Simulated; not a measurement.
# S3Au3Bi2, r2SCAN: a self-consistent calculation at fixed positions

Program: an electronic-structure code (development build), plane waves with its own PAW datasets. The cell is a known structure type with other elements put in, at an estimated volume. It was generated, and needn't be a real material.

## Input

Lengths are in Å, energies in eV and positions fractional. Keys for the starting density, mixing and convergence are left out.

```yaml
crystal:
  lattice:
    - [5.716619, 0.0, 0.0]
    - [-2.85831, 4.950742, 0.0]
    - [-2.85831, 1.650247, 6.616198]
  atoms:
    - { symbol: S, position: [0.5, 0.5, 0.5] }
    - { symbol: Au, position: [0.5, 0.0, 0.0] }
    - { symbol: Au, position: [0.0, 0.5, 0.0] }
    - { symbol: Au, position: [0.5, 0.5, 0.0] }
    - { symbol: Bi, position: [0.2423, 0.7577, 0.7269] }
    - { symbol: Bi, position: [0.7577, 0.2423, 0.2731] }
    - { symbol: S, position: [0.0807, 0.9193, 0.2421] }
    - { symbol: S, position: [0.9193, 0.0807, 0.7579] }
kpoints:
  mp_grid: { grid: [4, 4, 3], shift: [0.0, 0.0, 0.5] }
magnetization:
  spin_polarized: false
scf:
  occupations: { method: fermi_dirac }
  lower_state_search: "off"
hamiltonian:
  pseudopotentials: { kind: paw }
  xc: r2scan
basis:
  ecutwfc: 500
```

## Result

- Free energy: -67021.5758 eV per cell, -8377.6970 eV per atom (its zero depends on the PAW datasets)
- Energy extrapolated to zero smearing: -67021.4681 eV per cell
- Valence electrons: 105
- k-points at the start of the run: 17
- Spin: not polarised

Electrons near each atom are the smooth valence density's integral over a sphere (radii in Å: S 1.32, Au 1.40, Bi 1.40). The spheres may overlap, only waves up to 11 Å⁻¹ are summed, and the values aren't ionic charges.

| Atom | Electrons |
|---|---|
| S 1 | 4.93 |
| Au 2 | 18.12 |
| Au 3 | 18.12 |
| Au 4 | 18.12 |
| Bi 5 | 13.06 |
| Bi 6 | 13.06 |
| S 7 | 4.97 |
| S 8 | 4.97 |

Long-wave Fourier components of the smooth valence density, as its integral over the cell times exp(-iG·r), in electrons:

| h k l | d, Å | Re | Im |
|---|---|---|---|
| 0 0 1 | 6.616 | 42.7 | 0.00 |
| 1 0 0 | 4.804 | -11.2 | 0.00 |
| 1 -1 -1 | 4.804 | -11.2 | 0.00 |
| 0 1 0 | 4.804 | -11.2 | 0.00 |
| 1 -1 0 | 4.430 | -27.7 | 0.00 |
| 0 1 1 | 4.430 | -27.7 | 0.00 |
| 1 0 -1 | 4.430 | -27.7 | 0.00 |
| 1 0 1 | 3.505 | 4.95 | 0.00 |
| 1 -1 -2 | 3.505 | 4.95 | 0.00 |
| 0 1 -1 | 3.505 | 4.95 | 0.00 |
| 0 0 2 | 3.308 | 18.6 | 0.00 |
| 0 1 2 | 3.097 | -15.4 | 0.00 |
| 1 0 -2 | 3.097 | -15.4 | 0.00 |
| 1 -1 1 | 3.097 | -15.4 | 0.00 |

This state isn't known to be the ground state.
